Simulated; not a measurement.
# Cs3GaF6, Hartree-Fock: a self-consistent calculation at fixed positions

Program: an electronic-structure code (development build), plane waves with its own PAW datasets. The cell is strained, with displaced atoms. It was generated, and needn't be a real material.

## Input

Lengths are in Å, energies in eV and positions fractional. Keys for the starting density, mixing and convergence are left out.

```yaml
crystal:
  lattice:
    - [0.016381, 4.581304, 4.383891]
    - [4.933382, -0.311735, 4.712006]
    - [4.692445, 4.668482, -0.070797]
  atoms:
    - { symbol: Cs, position: [0.788402, 0.743239, 0.752815] }
    - { symbol: Cs, position: [0.238676, 0.239158, 0.237885] }
    - { symbol: Cs, position: [0.021488, 0.989402, 0.002049] }
    - { symbol: Ga, position: [0.516614, 0.461795, 0.508189] }
    - { symbol: F, position: [0.290348, 0.70012, 0.710708] }
    - { symbol: F, position: [0.704215, 0.282096, 0.672991] }
    - { symbol: F, position: [0.688718, 0.27604, 0.310054] }
    - { symbol: F, position: [0.270538, 0.732285, 0.291538] }
    - { symbol: F, position: [0.678618, 0.724953, 0.30093] }
    - { symbol: F, position: [0.283617, 0.299386, 0.684515] }
kpoints:
  mp_grid: { grid: [2, 2, 2], shift: [0, 0, 0] }
magnetization:
  spin_polarized: false
scf:
  occupations: { method: fermi_dirac, width: 0.0447 }
hamiltonian:
  pseudopotentials: { kind: paw }
  xc: hf
basis:
  ecutwfc: 420
```

## Result

The hybrid ran on the mesh above. Its free energy and density were then corrected to a 4×3×4 mesh, by adding the change that a PBE run showed between the two meshes.

- Free energy: -25371.3763 eV per cell, -2537.1376 eV per atom (its zero depends on the PAW datasets)
- Valence electrons: 82
- k-points at the start of the run: 8
- Spin: not polarised

Electrons near each atom are the smooth valence density's integral over a sphere (radii in Å: Cs 1.40, Ga 1.40, F 0.96). The spheres may overlap, only waves up to 11 Å⁻¹ are summed, and the values aren't ionic charges.

| Atom | Electrons |
|---|---|
| Cs 1 | 6.67 |
| Cs 2 | 6.66 |
| Cs 3 | 6.74 |
| Ga 4 | 13.27 |
| F 5 | 6.82 |
| F 6 | 6.92 |
| F 7 | 6.86 |
| F 8 | 6.82 |
| F 9 | 6.82 |
| F 10 | 6.88 |

Long-wave Fourier components of the smooth valence density, as its integral over the cell times exp(-iG·r), in electrons:

| h k l | d, Å | Re | Im |
|---|---|---|---|
| 0 1 0 | 5.790 | -12.6 | -1.91 |
| 0 0 1 | 5.416 | -18.0 | -0.05 |
| 1 1 1 | 5.304 | -18.5 | -2.66 |
| 1 0 0 | 5.269 | -14.2 | -0.93 |
| 0 1 1 | 4.796 | 19.6 | 1.64 |
| 1 0 1 | 4.764 | 20.5 | -1.74 |
| 1 1 0 | 4.566 | 20.1 | 3.14 |
| 1 -1 0 | 3.456 | 10.5 | -3.94 |
| 0 1 -1 | 3.443 | 12.2 | 7.69 |
| 1 2 1 | 3.396 | 9.93 | 2.74 |
| 1 1 2 | 3.309 | 13.1 | -0.47 |
| 1 0 -1 | 3.224 | 12.6 | -3.92 |
| 2 1 1 | 3.168 | 11.0 | -3.91 |
| 1 -1 1 | 2.985 | -2.40 | 4.00 |

This state isn't known to be the ground state.
